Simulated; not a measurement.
# BeAg, RPBE: a self-consistent calculation at fixed positions

Program: an electronic-structure code (development build), plane waves with its own PAW datasets. The cell is a known structure type with other elements put in, then strained and with its atoms displaced. It was generated, and needn't be a real material.

## Input

Lengths are in Å, energies in eV and positions fractional. Keys for the starting density, mixing and convergence are left out.

```yaml
crystal:
  lattice:
    - [2.912609, 0.002307, -0.029005]
    - [0.002307, 2.907291, 0.022266]
    - [-0.029005, 0.022266, 2.917681]
  atoms:
    - { symbol: Be, position: [0.021036, 0.973668, 0.988984] }
    - { symbol: Ag, position: [0.495502, 0.508393, 0.47335] }
kpoints:
  mp_grid: { grid: [6, 6, 6], shift: [0.0, 0.0, 0.0] }
magnetization:
  spin_polarized: false
scf:
  occupations: { method: fermi_dirac }
  lower_state_search: "off"
hamiltonian:
  pseudopotentials: { kind: paw }
  xc: rpbe
basis:
  ecutwfc: 420
```

## Result

- Free energy: -7691.7386 eV per cell, -3845.8693 eV per atom (its zero depends on the PAW datasets)
- Energy extrapolated to zero smearing: -7691.7275 eV per cell
- Valence electrons: 21
- k-points at the start of the run: 112
- Spin: not polarised

Electrons near each atom are the smooth valence density's integral over a sphere (radii in Å: Be 1.31, Ag 1.40). The spheres may overlap, only waves up to 11 Å⁻¹ are summed, and the values aren't ionic charges.

| Atom | Electrons |
|---|---|
| Be 1 | 1.93 |
| Ag 2 | 18.34 |

Long-wave Fourier components of the smooth valence density, as its integral over the cell times exp(-iG·r), in electrons:

| h k l | d, Å | Re | Im |
|---|---|---|---|
| 0 0 1 | 2.917 | -11.7 | -2.03 |
| 1 0 0 | 2.912 | -11.8 | -0.43 |
| 0 1 0 | 2.907 | -11.8 | 0.76 |
| 1 0 -1 | 2.082 | 8.71 | -1.22 |
| 0 1 1 | 2.075 | 8.69 | 1.01 |
| 1 1 0 | 2.059 | 8.66 | -0.21 |
| 1 -1 0 | 2.055 | 8.60 | 0.68 |
| 0 1 -1 | 2.043 | 8.35 | -1.85 |
| 1 0 1 | 2.041 | 8.38 | 1.65 |
| 1 -1 -1 | 1.700 | -6.48 | 0.57 |
| 1 1 -1 | 1.685 | -6.29 | 1.22 |
| 1 1 1 | 1.680 | -6.31 | -0.91 |
| 1 -1 1 | 1.661 | -6.06 | -1.51 |
| 0 0 2 | 1.458 | 4.40 | 1.54 |

This state isn't known to be the ground state.
